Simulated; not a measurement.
# Ni4S4Sb4, r2SCAN: a self-consistent calculation at fixed positions

Program: an electronic-structure code (development build), plane waves with its own PAW datasets. The cell matches entry 1544687 of the Crystallography Open Database, at 0.992 times its volume per atom.

## Input

Lengths are in Å, energies in eV and positions fractional. Keys for the starting density, mixing and convergence are left out.

```yaml
crystal:
  lattice:
    - [5.866001, 0.0, 0.0]
    - [0.0, 5.866001, 0.0]
    - [0.0, 0.0, 5.866001]
  atoms:
    - { symbol: Ni, position: [0.976, 0.976, 0.976] }
    - { symbol: Ni, position: [0.524, 0.024, 0.476] }
    - { symbol: Ni, position: [0.476, 0.524, 0.024] }
    - { symbol: Ni, position: [0.024, 0.476, 0.524] }
    - { symbol: S, position: [0.39, 0.39, 0.39] }
    - { symbol: S, position: [0.11, 0.61, 0.89] }
    - { symbol: S, position: [0.89, 0.11, 0.61] }
    - { symbol: S, position: [0.61, 0.89, 0.11] }
    - { symbol: Sb, position: [0.625, 0.625, 0.625] }
    - { symbol: Sb, position: [0.875, 0.375, 0.125] }
    - { symbol: Sb, position: [0.125, 0.875, 0.375] }
    - { symbol: Sb, position: [0.375, 0.125, 0.875] }
kpoints:
  mp_grid: { grid: [3, 3, 3], shift: [0.0, 0.0, 0.0] }
magnetization:
  spin_polarized: false
scf:
  occupations: { method: fermi_dirac, width: 0.0484 }
  lower_state_search: "off"
hamiltonian:
  pseudopotentials: { kind: paw }
  xc: r2scan
total_charge: 1
basis:
  ecutwfc: 500
```

## Result

- Free energy: -53017.9796 eV per cell, -4418.1650 eV per atom (its zero depends on the PAW datasets)
- Energy extrapolated to zero smearing: -53017.9513 eV per cell
- Valence electrons: 155
- k-points at the start of the run: 4
- Spin: not polarised

Electrons near each atom are the smooth valence density's integral over a sphere (radii in Å: Ni 1.38, S 1.32, Sb 1.40). The spheres may overlap, only waves up to 11 Å⁻¹ are summed, and the values aren't ionic charges.

| Atom | Electrons |
|---|---|
| Ni 1 | 17.91 |
| Ni 2 | 17.91 |
| Ni 3 | 17.91 |
| Ni 4 | 17.91 |
| S 5 | 5.50 |
| S 6 | 5.50 |
| S 7 | 5.50 |
| S 8 | 5.50 |
| Sb 9 | 13.16 |
| Sb 10 | 13.16 |
| Sb 11 | 13.16 |
| Sb 12 | 13.16 |

Long-wave Fourier components of the smooth valence density, as its integral over the cell times exp(-iG·r), in electrons:

| h k l | d, Å | Re | Im |
|---|---|---|---|
| 0 1 1 | 4.148 | 0.00 | -5.28 |
| 0 1 -1 | 4.148 | 0.00 | -5.28 |
| 1 0 1 | 4.148 | 0.00 | -5.28 |
| 1 0 -1 | 4.148 | 0.00 | 5.28 |
| 1 1 0 | 4.148 | 0.00 | -5.28 |
| 1 -1 0 | 4.148 | 0.00 | -5.28 |
| 1 1 1 | 3.387 | 36.3 | -10.7 |
| 1 1 -1 | 3.387 | 36.3 | 10.7 |
| 1 -1 1 | 3.387 | 36.3 | 10.7 |
| 1 -1 -1 | 3.387 | 36.3 | -10.7 |
| 0 0 2 | 2.933 | 53.5 | 0.00 |
| 0 2 0 | 2.933 | 53.5 | 0.00 |
| 2 0 0 | 2.933 | 53.5 | 0.00 |
| 0 1 2 | 2.623 | 0.00 | 30.8 |

This state isn't known to be the ground state.
